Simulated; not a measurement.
# Ga15P16, r2SCAN: a self-consistent calculation at fixed positions

Program: an electronic-structure code (development build), plane waves with its own PAW datasets. The cell is a crystal's, with a point defect. It was generated, and needn't be a real material.

## Input

Lengths are in Å, energies in eV and positions fractional. Keys for the starting density, mixing and convergence are left out.

```yaml
crystal:
  lattice:
    - [-5.45967249, 5.45967249, 5.45967249]
    - [5.45967249, -5.45967249, 5.45967249]
    - [5.45967249, 5.45967249, -5.45967249]
  atoms:
    - { symbol: Ga, position: [0.0, 0.25, 0.75] }
    - { symbol: Ga, position: [0.0, 0.5, 0.5] }
    - { symbol: Ga, position: [0.0, 0.75, 0.25] }
    - { symbol: Ga, position: [0.25, 0.0, 0.75] }
    - { symbol: Ga, position: [0.25, 0.25, 0.5] }
    - { symbol: Ga, position: [0.25, 0.5, 0.25] }
    - { symbol: Ga, position: [0.25, 0.75, 0.0] }
    - { symbol: Ga, position: [0.5, 0.0, 0.5] }
    - { symbol: Ga, position: [0.5, 0.25, 0.25] }
    - { symbol: Ga, position: [0.5, 0.5, 0.0] }
    - { symbol: Ga, position: [0.5, 0.75, 0.75] }
    - { symbol: Ga, position: [0.75, 0.0, 0.25] }
    - { symbol: Ga, position: [0.75, 0.25, 0.0] }
    - { symbol: Ga, position: [0.75, 0.5, 0.75] }
    - { symbol: Ga, position: [0.75, 0.75, 0.5] }
    - { symbol: P, position: [0.25, 0.25, 0.25], spin: 0.75 }
    - { symbol: P, position: [0.25, 0.5, 0.0] }
    - { symbol: P, position: [0.25, 0.75, 0.75] }
    - { symbol: P, position: [0.25, 0.0, 0.5] }
    - { symbol: P, position: [0.5, 0.25, 0.0] }
    - { symbol: P, position: [0.5, 0.5, 0.75] }
    - { symbol: P, position: [0.5, 0.75, 0.5] }
    - { symbol: P, position: [0.5, 0.0, 0.25] }
    - { symbol: P, position: [0.75, 0.25, 0.75] }
    - { symbol: P, position: [0.75, 0.5, 0.5] }
    - { symbol: P, position: [0.75, 0.75, 0.25] }
    - { symbol: P, position: [0.75, 0.0, 0.0], spin: 0.75 }
    - { symbol: P, position: [0.0, 0.25, 0.5] }
    - { symbol: P, position: [0.0, 0.5, 0.25] }
    - { symbol: P, position: [0.0, 0.75, 0.0], spin: 0.75 }
    - { symbol: P, position: [0.0, 0.0, 0.75], spin: 0.75 }
kpoints:
  mp_grid: { grid: [3, 3, 3], shift: [0.5, 0.5, 0.5] }
magnetization:
  spin_polarized: true
scf:
  occupations: { method: fermi_dirac, width: 0.0714 }
hamiltonian:
  pseudopotentials: { kind: paw }
  xc: r2scan
basis:
  ecutwfc: 500
```

## Result

- Free energy: -69012.6089 eV per cell, -2226.2132 eV per atom (its zero depends on the PAW datasets)
- Energy extrapolated to zero smearing: -69012.5785 eV per cell
- Valence electrons: 275
- k-points at the start of the run: 4
- Spin: collinear

Electrons near each atom are the smooth valence density's integral over a sphere (radii in Å: Ga 1.40, P 1.39). The spheres may overlap, only waves up to 11 Å⁻¹ are summed, and the values aren't ionic charges. The spin moments are the program's own, from other spheres that don't overlap.

| Atom | Electrons | Spin moment, μB |
|---|---|---|
| Ga 1 | 12.33 | 0.00 |
| Ga 2 | 12.32 | 0.01 |
| Ga 3 | 12.33 | 0.00 |
| Ga 4 | 12.33 | 0.00 |
| Ga 5 | 12.33 | 0.00 |
| Ga 6 | 12.33 | 0.00 |
| Ga 7 | 12.33 | 0.00 |
| Ga 8 | 12.32 | 0.01 |
| Ga 9 | 12.33 | 0.00 |
| Ga 10 | 12.32 | 0.01 |
| Ga 11 | 12.33 | 0.00 |
| Ga 12 | 12.33 | 0.00 |
| Ga 13 | 12.33 | 0.00 |
| Ga 14 | 12.33 | 0.00 |
| Ga 15 | 12.33 | 0.00 |
| P 16 | 4.43 | 0.28 |
| P 17 | 4.67 | 0.03 |
| P 18 | 4.67 | 0.03 |
| P 19 | 4.67 | 0.03 |
| P 20 | 4.67 | 0.03 |
| P 21 | 4.67 | 0.03 |
| P 22 | 4.67 | 0.03 |
| P 23 | 4.67 | 0.03 |
| P 24 | 4.67 | 0.03 |
| P 25 | 4.67 | 0.03 |
| P 26 | 4.67 | 0.03 |
| P 27 | 4.43 | 0.28 |
| P 28 | 4.67 | 0.03 |
| P 29 | 4.67 | 0.03 |
| P 30 | 4.43 | 0.28 |
| P 31 | 4.43 | 0.28 |

Long-wave Fourier components of the smooth valence density, as its integral over the cell times exp(-iG·r), in electrons:

| h k l | d, Å | Re | Im |
|---|---|---|---|
| 0 0 1 | 7.721 | -12.1 | 0.00 |
| 0 1 0 | 7.721 | -12.1 | 0.00 |
| 0 1 -1 | 7.721 | -12.1 | 0.00 |
| 1 0 0 | 7.721 | -12.1 | 0.00 |
| 1 0 -1 | 7.721 | -12.1 | 0.00 |
| 1 -1 0 | 7.721 | -12.1 | 0.00 |
| 1 1 -1 | 5.460 | -11.3 | 0.00 |
| 1 -1 1 | 5.460 | -11.3 | 0.00 |
| 1 -1 -1 | 5.460 | -11.3 | 0.00 |
| 0 1 1 | 4.458 | -10.7 | -0.03 |
| 0 1 -2 | 4.458 | -10.7 | -0.03 |
| 0 2 -1 | 4.458 | -10.7 | 0.03 |
| 1 0 1 | 4.458 | -10.7 | -0.03 |
| 1 0 -2 | 4.458 | -10.7 | -0.03 |

This state isn't known to be the ground state.
